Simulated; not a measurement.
# Ag4S4Hg2, r2SCAN: a self-consistent calculation at fixed positions

Program: an electronic-structure code (development build), plane waves with its own PAW datasets. The cell is a crystal's, with a point defect. It was generated, and needn't be a real material.

## Input

Lengths are in Å, energies in eV and positions fractional. Keys for the starting density, mixing and convergence are left out.

```yaml
crystal:
  lattice:
    - [4.09516, -0.012332, -0.004337]
    - [-0.024439, 8.016479, 0.007464]
    - [-1.970826, 0.011779, 6.31403]
  atoms:
    - { symbol: Ag, position: [0.627124, 0.127059, 0.374965] }
    - { symbol: Ag, position: [0.348647, 0.659536, 0.07116] }
    - { symbol: Ag, position: [0.385669, 0.869609, 0.596128] }
    - { symbol: S, position: [0.645322, 0.347476, 0.922962] }
    - { symbol: Hg, position: [0.997442, 0.998232, 0.010939] }
    - { symbol: Hg, position: [0.016448, 0.486779, 0.516135] }
    - { symbol: S, position: [0.221731, 0.368986, 0.231445] }
    - { symbol: S, position: [0.871195, 0.873714, 0.267234] }
    - { symbol: S, position: [0.826611, 0.640479, 0.7764] }
    - { symbol: Ag, position: [0.208101, 0.135749, 0.720517] }
kpoints:
  mp_grid: { grid: [5, 3, 3], shift: [0.5, 0.0, 0.0] }
magnetization:
  spin_polarized: false
scf:
  occupations: { method: fermi_dirac }
  lower_state_search: "off"
hamiltonian:
  pseudopotentials: { kind: paw }
  xc: r2scan
total_charge: -1
basis:
  ecutwfc: 500
```

## Result

- Free energy: -61680.7854 eV per cell, -6168.0785 eV per atom (its zero depends on the PAW datasets)
- Energy extrapolated to zero smearing: -61680.7314 eV per cell
- Valence electrons: 141
- k-points at the start of the run: 23
- Spin: not polarised

Electrons near each atom are the smooth valence density's integral over a sphere (radii in Å: Ag 1.40, S 1.32, Hg 1.40). The spheres may overlap, only waves up to 11 Å⁻¹ are summed, and the values aren't ionic charges.

| Atom | Electrons |
|---|---|
| Ag 1 | 18.09 |
| Ag 2 | 18.02 |
| Ag 3 | 18.12 |
| S 4 | 5.19 |
| Hg 5 | 18.89 |
| Hg 6 | 18.63 |
| S 7 | 5.28 |
| S 8 | 5.64 |
| S 9 | 5.37 |
| Ag 10 | 18.23 |

Long-wave Fourier components of the smooth valence density, as its integral over the cell times exp(-iG·r), in electrons:

| h k l | d, Å | Re | Im |
|---|---|---|---|
| 0 1 0 | 8.016 | 20.4 | 0.10 |
| 0 0 1 | 6.312 | -8.53 | 5.06 |
| 0 1 1 | 4.964 | 4.00 | 16.7 |
| 0 1 -1 | 4.955 | 1.31 | 5.44 |
| 0 2 0 | 4.008 | 18.0 | -18.0 |
| 1 0 0 | 3.908 | 6.25 | -21.4 |
| 1 0 -1 | 3.882 | -10.2 | -9.92 |
| 1 -1 0 | 3.520 | -14.7 | 7.33 |
| 1 1 0 | 3.506 | 3.43 | -7.06 |
| 1 -1 -1 | 3.503 | 23.4 | -3.65 |
| 1 1 -1 | 3.486 | 9.59 | 18.3 |
| 0 2 1 | 3.386 | -6.51 | -10.1 |
| 0 2 -1 | 3.381 | -2.97 | -10.2 |
| 0 0 2 | 3.156 | 19.6 | -15.2 |

This state isn't known to be the ground state.
